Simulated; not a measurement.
# IrEu2N2, RPBE: a self-consistent calculation at fixed positions

Program: an electronic-structure code (development build), plane waves with its own PAW datasets. The cell is a known structure type with other elements put in, at an estimated volume. It was generated, and needn't be a real material.

## Input

Lengths are in Å, energies in eV and positions fractional. Keys for the starting density, mixing and convergence are left out.

```yaml
crystal:
  lattice:
    - [0.0, 3.82940544, 0.0]
    - [3.82940544, 0.0, 0.0]
    - [1.91470272, 1.91470272, -6.53653045]
  atoms:
    - { symbol: Ir, position: [0.0, 0.0, 0.0] }
    - { symbol: Eu, position: [0.34681, 0.34681, 0.30638] }
    - { symbol: Eu, position: [0.65319, 0.65319, 0.69362] }
    - { symbol: "N", position: [0.14331, 0.14331, 0.71338] }
    - { symbol: "N", position: [0.85669, 0.85669, 0.28662] }
kpoints:
  mp_grid: { grid: [5, 5, 3], shift: [0.0, 0.0, 0.0] }
magnetization:
  spin_polarized: false
scf:
  occupations: { method: fermi_dirac }
  lower_state_search: "off"
hamiltonian:
  pseudopotentials: { kind: paw }
  xc: rpbe
basis:
  ecutwfc: 420
```

## Result

- Free energy: -30264.9969 eV per cell, -6052.9994 eV per atom (its zero depends on the PAW datasets)
- Energy extrapolated to zero smearing: -30264.1954 eV per cell
- Valence electrons: 61
- k-points at the start of the run: 24
- Spin: not polarised

Electrons near each atom are the smooth valence density's integral over a sphere (radii in Å: Ir 1.40, Eu 1.40, N 1.02). The spheres may overlap, only waves up to 11 Å⁻¹ are summed, and the values aren't ionic charges.

| Atom | Electrons |
|---|---|
| Ir 1 | 16.35 |
| Eu 2 | 14.68 |
| Eu 3 | 14.68 |
| N 4 | 4.85 |
| N 5 | 4.85 |

Long-wave Fourier components of the smooth valence density, as its integral over the cell times exp(-iG·r), in electrons:

| h k l | d, Å | Re | Im |
|---|---|---|---|
| 0 0 1 | 6.537 | 2.77 | 0.00 |
| 0 1 0 | 3.675 | 3.70 | 0.00 |
| 0 1 1 | 3.675 | 3.70 | 0.00 |
| 1 0 0 | 3.675 | 3.70 | 0.00 |
| 1 0 1 | 3.675 | 3.70 | 0.00 |
| 0 0 2 | 3.268 | -11.3 | 0.00 |
| 0 1 2 | 2.877 | 21.4 | 0.00 |
| 0 1 -1 | 2.877 | 21.4 | 0.00 |
| 1 0 2 | 2.877 | 21.4 | 0.00 |
| 1 0 -1 | 2.877 | 21.4 | 0.00 |
| 1 1 1 | 2.708 | 32.4 | 0.00 |
| 1 -1 0 | 2.708 | 32.4 | 0.00 |
| 1 1 0 | 2.502 | 0.98 | 0.00 |
| 1 1 2 | 2.502 | 0.98 | 0.00 |

This state isn't known to be the ground state.
